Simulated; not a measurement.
# O6Ge2Cu2, r2SCAN: a self-consistent calculation at fixed positions

Program: an electronic-structure code (development build), plane waves with its own PAW datasets. The cell is a crystal's, with a point defect. It was generated, and needn't be a real material.

## Input

Lengths are in Å, energies in eV and positions fractional. Keys for the starting density, mixing and convergence are left out.

```yaml
crystal:
  lattice:
    - [4.750437, 0.020428, 0.106262]
    - [0.03599, 8.527468, 0.009852]
    - [0.065157, 0.003429, 2.872]
  atoms:
    - { symbol: O, position: [0.300562, 0.076928, 0.524925] }
    - { symbol: Ge, position: [0.711243, 0.901488, 0.508493] }
    - { symbol: O, position: [0.29532, 0.421352, 0.576157] }
    - { symbol: O, position: [0.721926, 0.559265, 0.455209] }
    - { symbol: Ge, position: [0.045554, 0.249745, 0.512628] }
    - { symbol: O, position: [0.947171, 0.756945, 0.46783] }
    - { symbol: O, position: [0.843379, 0.252143, 0.960792] }
    - { symbol: O, position: [0.149957, 0.758172, 0.982799] }
    - { symbol: Cu, position: [0.519561, 0.011238, 0.016127] }
    - { symbol: Cu, position: [0.487997, 0.486644, 0.008659] }
kpoints:
  mp_grid: { grid: [4, 2, 6], shift: [0.0, 0.0, 0.0] }
magnetization:
  spin_polarized: false
scf:
  occupations: { method: methfessel_paxton, width: 0.0199 }
  lower_state_search: "off"
hamiltonian:
  pseudopotentials: { kind: paw }
  xc: r2scan
basis:
  ecutwfc: 500
```

## Result

- Free energy: -25263.1220 eV per cell, -2526.3122 eV per atom (its zero depends on the PAW datasets)
- Energy extrapolated to zero smearing: -25263.1220 eV per cell
- Valence electrons: 102
- k-points at the start of the run: 28
- Spin: not polarised

Electrons near each atom are the smooth valence density's integral over a sphere (radii in Å: O 0.95, Ge 1.40, Cu 1.40). The spheres may overlap, only waves up to 11 Å⁻¹ are summed, and the values aren't ionic charges.

| Atom | Electrons |
|---|---|
| O 1 | 5.78 |
| Ge 2 | 14.75 |
| O 3 | 5.82 |
| O 4 | 5.52 |
| Ge 5 | 14.69 |
| O 6 | 5.66 |
| O 7 | 5.95 |
| O 8 | 5.37 |
| Cu 9 | 20.19 |
| Cu 10 | 19.79 |

Long-wave Fourier components of the smooth valence density, as the integral over the cell of the density times exp(-iG·r), in electrons:

| h k l | d, Å | Re | Im |
|---|---|---|---|
| 0 1 0 | 8.527 | 5.79 | -5.80 |
| 1 0 0 | 4.747 | -18.3 | 5.79 |
| 0 2 0 | 4.264 | 19.4 | 8.66 |
| 1 1 0 | 4.162 | -10.3 | 3.51 |
| 1 -1 0 | 4.133 | 7.73 | 10.7 |
| 1 2 0 | 3.185 | -56.2 | 2.04 |
| 1 -2 0 | 3.159 | -45.2 | 4.90 |
| 0 0 1 | 2.870 | 1.89 | 1.28 |
| 0 3 0 | 2.842 | -5.03 | 3.38 |
| 0 1 1 | 2.722 | -0.65 | -0.36 |
| 0 1 -1 | 2.718 | -7.33 | 0.29 |
| 1 0 1 | 2.506 | -25.7 | -0.61 |
| 1 3 0 | 2.448 | -21.2 | 9.25 |
| 1 -3 0 | 2.430 | 20.4 | -11.1 |

This state isn't known to be the ground state.
